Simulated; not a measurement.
# Fe4Ga2O8, PBE +U: a self-consistent calculation at fixed positions

Program: an electronic-structure code (development build), plane waves with its own PAW datasets. The cell is a known structure type with other elements put in, at an estimated volume. It was generated, and needn't be a real material.

## Input

Lengths are in Å, energies in eV and positions fractional. Keys for the starting density, mixing and convergence are left out.

```yaml
crystal:
  lattice:
    - [0.0, 4.21801723, 4.21801723]
    - [4.21801723, 0.0, 4.21801723]
    - [4.21801723, 4.21801723, 0.0]
  atoms:
    - { symbol: Fe, position: [0.625, 0.625, 0.625], spin: 4.0 }
    - { symbol: Fe, position: [0.125, 0.625, 0.625], spin: 4.0 }
    - { symbol: Fe, position: [0.625, 0.625, 0.125], spin: 4.0 }
    - { symbol: Fe, position: [0.625, 0.125, 0.625], spin: 4.0 }
    - { symbol: Ga, position: [0.0, 0.0, 0.0] }
    - { symbol: Ga, position: [0.25, 0.25, 0.25] }
    - { symbol: O, position: [0.3654, 0.3654, 0.3654] }
    - { symbol: O, position: [0.3462, 0.8846, 0.8846] }
    - { symbol: O, position: [0.3654, 0.3654, 0.9038] }
    - { symbol: O, position: [0.8846, 0.3462, 0.8846] }
    - { symbol: O, position: [0.9038, 0.3654, 0.3654] }
    - { symbol: O, position: [0.8846, 0.8846, 0.8846] }
    - { symbol: O, position: [0.3654, 0.9038, 0.3654] }
    - { symbol: O, position: [0.8846, 0.8846, 0.3462] }
kpoints:
  mp_grid: { grid: [4, 4, 4], shift: [0.0, 0.0, 0.0] }
magnetization:
  spin_polarized: true
scf:
  occupations: { method: fermi_dirac }
hamiltonian:
  pseudopotentials: { kind: paw }
  xc: pbe
  hubbard:
    projectors: all-electron-ortho-atomic
    sites: [{ species: Fe, l: d, u: 3.77, j: 0.45 }]
basis:
  ecutwfc: 420
```

## Result

- Free energy: -30016.9171 eV per cell, -2144.0655 eV per atom (its zero depends on the PAW datasets)
- Energy extrapolated to zero smearing: -30016.8546 eV per cell
- Valence electrons: 138
- k-points at the start of the run: 36 (the crystal's symmetry wasn't imposed)
- Spin: collinear
- Total spin moment of the cell: about 18.0 μB

Electrons near each atom are the smooth valence density's integral over a sphere (radii in Å: Fe 1.40, Ga 1.40, O 0.95). The spheres may overlap, only waves up to 11 Å⁻¹ are summed, and the values aren't ionic charges. The spin moments are the program's own, from other spheres that don't overlap.

| Atom | Electrons | Spin moment, μB |
|---|---|---|
| Fe 1 | 15.11 | 3.72 |
| Fe 2 | 15.02 | 3.92 |
| Fe 3 | 15.11 | 3.72 |
| Fe 4 | 15.11 | 3.72 |
| Ga 5 | 15.19 | 0.02 |
| Ga 6 | 15.19 | 0.02 |
| O 7 | 5.78 | 0.20 |
| O 8 | 5.79 | 0.18 |
| O 9 | 5.78 | 0.20 |
| O 10 | 5.78 | 0.20 |
| O 11 | 5.79 | 0.18 |
| O 12 | 5.78 | 0.20 |
| O 13 | 5.78 | 0.20 |
| O 14 | 5.78 | 0.20 |

Long-wave Fourier components of the smooth valence density, as its integral over the cell times exp(-iG·r), in electrons:

| h k l | d, Å | Re | Im |
|---|---|---|---|
| 0 0 1 | 4.870 | -5.51 | 5.51 |
| 0 1 0 | 4.870 | -5.51 | 5.51 |
| 1 0 0 | 4.870 | -5.59 | 5.59 |
| 1 1 1 | 4.870 | -5.51 | -5.51 |
| 0 1 1 | 4.218 | 0.00 | 0.10 |
| 1 0 1 | 4.218 | 0.00 | -0.10 |
| 1 1 0 | 4.218 | 0.00 | -0.10 |
| 0 1 -1 | 2.983 | 18.4 | 0.00 |
| 1 0 -1 | 2.983 | 18.5 | 0.00 |
| 1 1 2 | 2.983 | 18.4 | 0.00 |
| 1 2 1 | 2.983 | 18.4 | 0.00 |
| 1 -1 0 | 2.983 | 18.5 | 0.00 |
| 2 1 1 | 2.983 | 18.5 | 0.00 |
| 0 1 2 | 2.544 | 23.2 | 23.2 |

This state isn't known to be the ground state.
